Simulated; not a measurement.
# SiAuSc, r2SCAN: a self-consistent calculation at fixed positions

Program: an electronic-structure code (development build), plane waves with its own PAW datasets. The cell is a known structure type with other elements put in, at an estimated volume. It was generated, and needn't be a real material.

## Input

Lengths are in Å, energies in eV and positions fractional. Keys for the starting density, mixing and convergence are left out.

```yaml
crystal:
  lattice:
    - [0.0, 3.005226, 3.005226]
    - [3.005226, 0.0, 3.005226]
    - [3.005226, 3.005226, 0.0]
  atoms:
    - { symbol: Si, position: [0.0, 0.0, 0.0] }
    - { symbol: Au, position: [0.75, 0.75, 0.75] }
    - { symbol: Sc, position: [0.5, 0.5, 0.5] }
kpoints:
  mp_grid: { grid: [5, 5, 5], shift: [0.0, 0.0, 0.0] }
magnetization:
  spin_polarized: false
scf:
  occupations: { method: fermi_dirac }
  lower_state_search: "off"
hamiltonian:
  pseudopotentials: { kind: paw }
  xc: r2scan
basis:
  ecutwfc: 500
```

## Result

- Free energy: -15945.2683 eV per cell, -5315.0894 eV per atom (its zero depends on the PAW datasets)
- Energy extrapolated to zero smearing: -15945.2669 eV per cell
- Valence electrons: 34
- k-points at the start of the run: 10
- Spin: not polarised

Electrons near each atom are the smooth valence density's integral over a sphere (radii in Å: Si 1.40, Au 1.40, Sc 1.40). The spheres may overlap, only waves up to 11 Å⁻¹ are summed, and the values aren't ionic charges.

| Atom | Electrons |
|---|---|
| Si 1 | 3.43 |
| Au 2 | 18.33 |
| Sc 3 | 9.80 |

Long-wave Fourier components of the smooth valence density, as the integral over the cell of the density times exp(-iG·r), in electrons:

| h k l | d, Å | Re | Im |
|---|---|---|---|
| 0 1 0 | 3.470 | -5.54 | 13.1 |
| 1 0 0 | 3.470 | -5.54 | 13.1 |
| 0 0 1 | 3.470 | -5.54 | 13.1 |
| 1 1 1 | 3.470 | -5.54 | -13.1 |
| 0 1 1 | 3.005 | -4.32 | 0.00 |
| 1 0 1 | 3.005 | -4.32 | 0.00 |
| 1 1 0 | 3.005 | -4.32 | 0.00 |
| 1 -1 0 | 2.125 | 12.2 | 0.00 |
| 0 1 -1 | 2.125 | 12.2 | 0.00 |
| 1 0 -1 | 2.125 | 12.2 | 0.00 |
| 1 2 1 | 2.125 | 12.2 | 0.00 |
| 2 1 1 | 2.125 | 12.2 | 0.00 |
| 1 1 2 | 2.125 | 12.2 | 0.00 |
| 0 2 1 | 1.812 | -3.64 | -5.71 |

This state isn't known to be the ground state.
